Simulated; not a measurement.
# Pb2Ti2O6, r2SCAN +U: a self-consistent calculation at fixed positions

Program: an electronic-structure code (development build), plane waves with its own PAW datasets. The cell matches entry 2107532 of the Crystallography Open Database, at 0.965 times its volume per atom.

## Input

Lengths are in Å, energies in eV and positions fractional. Keys for the starting density, mixing and convergence are left out.

```yaml
crystal:
  lattice:
    - [3.91991911, 3.91991911, 0.0]
    - [0.0, 3.91991911, 3.91991911]
    - [3.91991911, 0.0, 3.91991911]
  atoms:
    - { symbol: Pb, position: [0.0, 0.0, 0.0] }
    - { symbol: Pb, position: [0.5, 0.5, 0.5] }
    - { symbol: Ti, position: [0.25, 0.25, 0.25] }
    - { symbol: Ti, position: [0.75, 0.75, 0.75] }
    - { symbol: O, position: [0.0, 0.5, 0.0] }
    - { symbol: O, position: [0.5, 0.0, 0.5] }
    - { symbol: O, position: [0.0, 0.0, 0.5] }
    - { symbol: O, position: [0.5, 0.5, 0.0] }
    - { symbol: O, position: [0.0, 0.5, 0.5] }
    - { symbol: O, position: [0.5, 0.0, 0.0] }
kpoints:
  mp_grid: { grid: [4, 4, 4], shift: [0.0, 0.0, 0.0] }
magnetization:
  spin_polarized: false
scf:
  occupations: { method: fermi_dirac, width: 0.143 }
hamiltonian:
  pseudopotentials: { kind: paw }
  xc: r2scan
  hubbard: { projectors: atomic, sites: [{ species: Ti, l: d, u_eff: 1.92 }] }
basis:
  ecutwfc: 500
```

## Result

- Free energy: -32267.1595 eV per cell, -3226.7160 eV per atom (its zero depends on the PAW datasets)
- Energy extrapolated to zero smearing: -32267.1593 eV per cell
- Valence electrons: 88
- k-points at the start of the run: 8
- Spin: not polarised

Electrons near each atom are the smooth valence density's integral over a sphere (radii in Å: Pb 1.40, Ti 1.40, O 0.95). The spheres may overlap, only waves up to 11 Å⁻¹ are summed, and the values aren't ionic charges.

| Atom | Electrons |
|---|---|
| Pb 1 | 11.79 |
| Pb 2 | 11.79 |
| Ti 3 | 11.91 |
| Ti 4 | 11.91 |
| O 5 | 5.75 |
| O 6 | 5.75 |
| O 7 | 5.75 |
| O 8 | 5.75 |
| O 9 | 5.75 |
| O 10 | 5.75 |

Eigenvalues of the Hubbard occupation matrices (for one spin):

- Ti 3 3d: 0.30 0.30 0.30 0.48 0.48
- Ti 4 3d: 0.30 0.30 0.30 0.48 0.48

Long-wave Fourier components of the smooth valence density, as its integral over the cell times exp(-iG·r), in electrons:

| h k l | d, Å | Re | Im |
|---|---|---|---|
| 0 1 1 | 3.920 | -8.66 | 0.00 |
| 1 0 1 | 3.920 | -8.66 | 0.00 |
| 1 1 0 | 3.920 | -8.66 | 0.00 |
| 0 1 -1 | 2.772 | 18.4 | 0.00 |
| 1 0 -1 | 2.772 | 18.4 | 0.00 |
| 1 1 2 | 2.772 | 18.4 | 0.00 |
| 1 -1 0 | 2.772 | 18.4 | 0.00 |
| 1 2 1 | 2.772 | 18.4 | 0.00 |
| 2 1 1 | 2.772 | 18.4 | 0.00 |
| 0 0 2 | 2.263 | 21.0 | 0.00 |
| 0 2 0 | 2.263 | 21.0 | 0.00 |
| 2 0 0 | 2.263 | 21.0 | 0.00 |
| 2 2 2 | 2.263 | 21.0 | 0.00 |
| 0 2 2 | 1.960 | 35.4 | 0.00 |

This state isn't known to be the ground state.
